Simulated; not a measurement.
# Te2OsSc6, a composed functional: a self-consistent calculation at fixed positions

Program: an electronic-structure code (development build), plane waves with its own PAW datasets. The cell is strained, with displaced atoms. It was generated, and needn't be a real material.

## Input

Lengths are in Å, energies in eV and positions fractional. Keys for the starting density, mixing and convergence are left out.

```yaml
crystal:
  lattice:
    - [7.72958, 0.021187, 0.004385]
    - [-3.846441, 6.744464, -0.040533]
    - [0.002222, -0.022429, 3.926578]
  atoms:
    - { symbol: Te, position: [0.326113, 0.665365, 0.002511] }
    - { symbol: Te, position: [0.662725, 0.342655, 0.98849] }
    - { symbol: Os, position: [0.999522, 0.999325, 0.510143] }
    - { symbol: Sc, position: [0.611279, 0.004382, 0.511462] }
    - { symbol: Sc, position: [0.3934, 0.389786, 0.512467] }
    - { symbol: Sc, position: [0.989214, 0.611684, 0.497358] }
    - { symbol: Sc, position: [0.239204, 0.007828, 0.007532] }
    - { symbol: Sc, position: [0.749961, 0.757549, 0.014234] }
    - { symbol: Sc, position: [0.99884, 0.241788, 0.995605] }
kpoints:
  mp_grid: { grid: [3, 3, 5], shift: [0.5, 0.0, 0.5] }
magnetization:
  spin_polarized: false
scf:
  occupations: { method: fermi_dirac, width: 0.0289 }
  lower_state_search: "off"
hamiltonian:
  pseudopotentials: { kind: paw }
  xc: { exchange: r2scan, correlation: pbesol }
basis:
  ecutwfc: 500
```

## Result

- Free energy: -38290.2896 eV per cell, -4254.4766 eV per atom (its zero depends on the PAW datasets)
- Energy extrapolated to zero smearing: -38290.2794 eV per cell
- Valence electrons: 114
- k-points at the start of the run: 23
- Spin: not polarised

Electrons near each atom are the smooth valence density's integral over a sphere (radii in Å: Te 1.40, Os 1.40, Sc 1.40). The spheres may overlap, only waves up to 11 Å⁻¹ are summed, and the values aren't ionic charges.

| Atom | Electrons |
|---|---|
| Te 1 | 14.29 |
| Te 2 | 14.32 |
| Os 3 | 14.92 |
| Sc 4 | 9.40 |
| Sc 5 | 9.43 |
| Sc 6 | 9.42 |
| Sc 7 | 9.61 |
| Sc 8 | 9.58 |
| Sc 9 | 9.57 |

Long-wave Fourier components of the smooth valence density, as its integral over the cell times exp(-iG·r), in electrons:

| h k l | d, Å | Re | Im |
|---|---|---|---|
| 0 1 0 | 6.755 | 4.90 | -0.24 |
| 1 0 0 | 6.725 | 5.50 | 0.52 |
| 1 -1 0 | 6.693 | 7.23 | -1.25 |
| 0 0 1 | 3.926 | 11.3 | 1.60 |
| 1 1 0 | 3.900 | 16.9 | 2.45 |
| 1 -2 0 | 3.882 | 17.3 | 4.64 |
| 2 -1 0 | 3.865 | 16.7 | -1.68 |
| 0 1 -1 | 3.412 | -11.9 | -0.12 |
| 1 0 -1 | 3.398 | -8.78 | -0.58 |
| 1 -1 1 | 3.397 | -8.74 | 0.53 |
| 1 0 1 | 3.384 | -9.71 | -1.42 |
| 0 1 1 | 3.378 | -7.86 | 0.17 |
| 0 2 0 | 3.377 | 3.36 | -0.61 |
| 1 -1 -1 | 3.377 | -8.62 | 0.49 |

This state isn't known to be the ground state.
